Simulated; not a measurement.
# S2LaRb, PBE: a self-consistent calculation at fixed positions

Program: an electronic-structure code (development build), plane waves with its own PAW datasets. The cell is a known structure type with other elements put in, then strained and with its atoms displaced. It was generated, and needn't be a real material.

## Input

Lengths are in Å, energies in eV and positions fractional. Keys for the starting density, mixing and convergence are left out.

```yaml
crystal:
  lattice:
    - [4.271235, 0.021849, 0.032806]
    - [-2.116696, 3.570193, -0.083739]
    - [0.045895, -2.526082, 7.47778]
  atoms:
    - { symbol: S, position: [0.224846, 0.438026, 0.67239] }
    - { symbol: S, position: [0.784135, 0.539236, 0.27514] }
    - { symbol: La, position: [0.538201, 0.991924, 0.50987] }
    - { symbol: Rb, position: [0.053798, 0.990597, 0.992144] }
kpoints:
  mp_grid: { grid: [5, 5, 3], shift: [0.5, 0.0, 0.0] }
magnetization:
  spin_polarized: false
scf:
  occupations: { method: fermi_dirac, width: 0.0543 }
  lower_state_search: "off"
hamiltonian:
  pseudopotentials: { kind: paw }
  xc: pbe
basis:
  ecutwfc: 420
```

## Result

- Free energy: -11328.6130 eV per cell, -2832.1532 eV per atom (its zero depends on the PAW datasets)
- Energy extrapolated to zero smearing: -11328.6130 eV per cell
- Valence electrons: 32
- k-points at the start of the run: 38
- Spin: not polarised

Electrons near each atom are the smooth valence density's integral over a sphere (radii in Å: S 1.32, La 1.40, Rb 1.40). The spheres may overlap, only waves up to 11 Å⁻¹ are summed, and the values aren't ionic charges.

| Atom | Electrons |
|---|---|
| S 1 | 5.50 |
| S 2 | 5.34 |
| La 3 | 8.27 |
| Rb 4 | 7.49 |

Long-wave Fourier components of the smooth valence density, as its integral over the cell times exp(-iG·r), in electrons:

| h k l | d, Å | Re | Im |
|---|---|---|---|
| 0 0 1 | 7.428 | -4.72 | 0.28 |
| 0 0 2 | 3.714 | 5.10 | -2.07 |
| 1 0 0 | 3.632 | 1.10 | -0.49 |
| 1 -1 0 | 3.583 | 0.67 | -0.55 |
| 0 1 -1 | 3.555 | 0.01 | -0.53 |
| 1 0 -1 | 3.505 | 2.93 | -1.51 |
| 1 -1 1 | 3.503 | 2.73 | -3.91 |
| 0 1 0 | 3.371 | 3.46 | 0.11 |
| 1 0 1 | 3.066 | 13.0 | -1.76 |
| 0 1 -2 | 3.064 | 13.6 | -0.84 |
| 1 -1 -1 | 3.008 | 12.5 | -4.01 |
| 1 -1 2 | 2.870 | 2.74 | 0.95 |
| 1 0 -2 | 2.848 | 1.91 | -1.98 |
| 0 1 1 | 2.741 | 2.85 | 1.07 |

This state isn't known to be the ground state.
